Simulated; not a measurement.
# Ca3GeO, r2SCAN: a self-consistent calculation at fixed positions

Program: an electronic-structure code (development build), plane waves with its own PAW datasets. The cell is a known structure type with other elements put in, then strained and with its atoms displaced. It was generated, and needn't be a real material.

## Input

Lengths are in Å, energies in eV and positions fractional. Keys for the starting density, mixing and convergence are left out.

```yaml
crystal:
  lattice:
    - [4.760719, -0.015124, 0.046974]
    - [-0.015124, 4.77786, -0.003461]
    - [0.046974, -0.003461, 4.711428]
  atoms:
    - { symbol: Ca, position: [0.465778, 0.010043, 0.000254] }
    - { symbol: Ca, position: [0.032602, 0.486666, 0.982783] }
    - { symbol: Ca, position: [0.997231, 0.035142, 0.504646] }
    - { symbol: Ge, position: [0.519297, 0.469851, 0.549736] }
    - { symbol: O, position: [0.998194, 0.016581, 0.075056] }
kpoints:
  mp_grid: { grid: [4, 4, 4], shift: [0.0, 0.0, 0.5] }
magnetization:
  spin_polarized: false
scf:
  occupations: { method: fermi_dirac }
  lower_state_search: "off"
hamiltonian:
  pseudopotentials: { kind: paw }
  xc: r2scan
basis:
  ecutwfc: 500
```

## Result

- Free energy: -10341.7686 eV per cell, -2068.3537 eV per atom (its zero depends on the PAW datasets)
- Energy extrapolated to zero smearing: -10341.7684 eV per cell
- Valence electrons: 50
- k-points at the start of the run: 32
- Spin: not polarised

Electrons near each atom are the smooth valence density's integral over a sphere (radii in Å: Ca 1.40, Ge 1.40, O 0.95). The spheres may overlap, only waves up to 11 Å⁻¹ are summed, and the values aren't ionic charges.

| Atom | Electrons |
|---|---|
| Ca 1 | 8.53 |
| Ca 2 | 8.52 |
| Ca 3 | 8.71 |
| Ge 4 | 12.93 |
| O 5 | 5.75 |

Long-wave Fourier components of the smooth valence density, as the integral over the cell of the density times exp(-iG·r), in electrons:

| h k l | d, Å | Re | Im |
|---|---|---|---|
| 0 1 0 | 4.778 | 0.93 | -5.65 |
| 1 0 0 | 4.760 | 1.01 | -1.50 |
| 0 0 1 | 4.711 | 0.83 | 2.22 |
| 1 -1 0 | 3.383 | 9.00 | -1.11 |
| 1 0 1 | 3.382 | 7.79 | -8.43 |
| 1 1 0 | 3.361 | 9.13 | -1.18 |
| 0 1 -1 | 3.357 | 7.59 | 7.72 |
| 0 1 1 | 3.352 | 8.55 | -4.03 |
| 1 0 -1 | 3.316 | 8.15 | 0.82 |
| 1 -1 1 | 2.768 | -18.6 | 2.26 |
| 1 1 1 | 2.753 | -20.6 | 0.35 |
| 1 -1 -1 | 2.728 | -20.2 | 1.58 |
| 1 1 -1 | 2.720 | -19.6 | -0.53 |
| 0 2 0 | 2.389 | 24.5 | 0.50 |

This state isn't known to be the ground state.
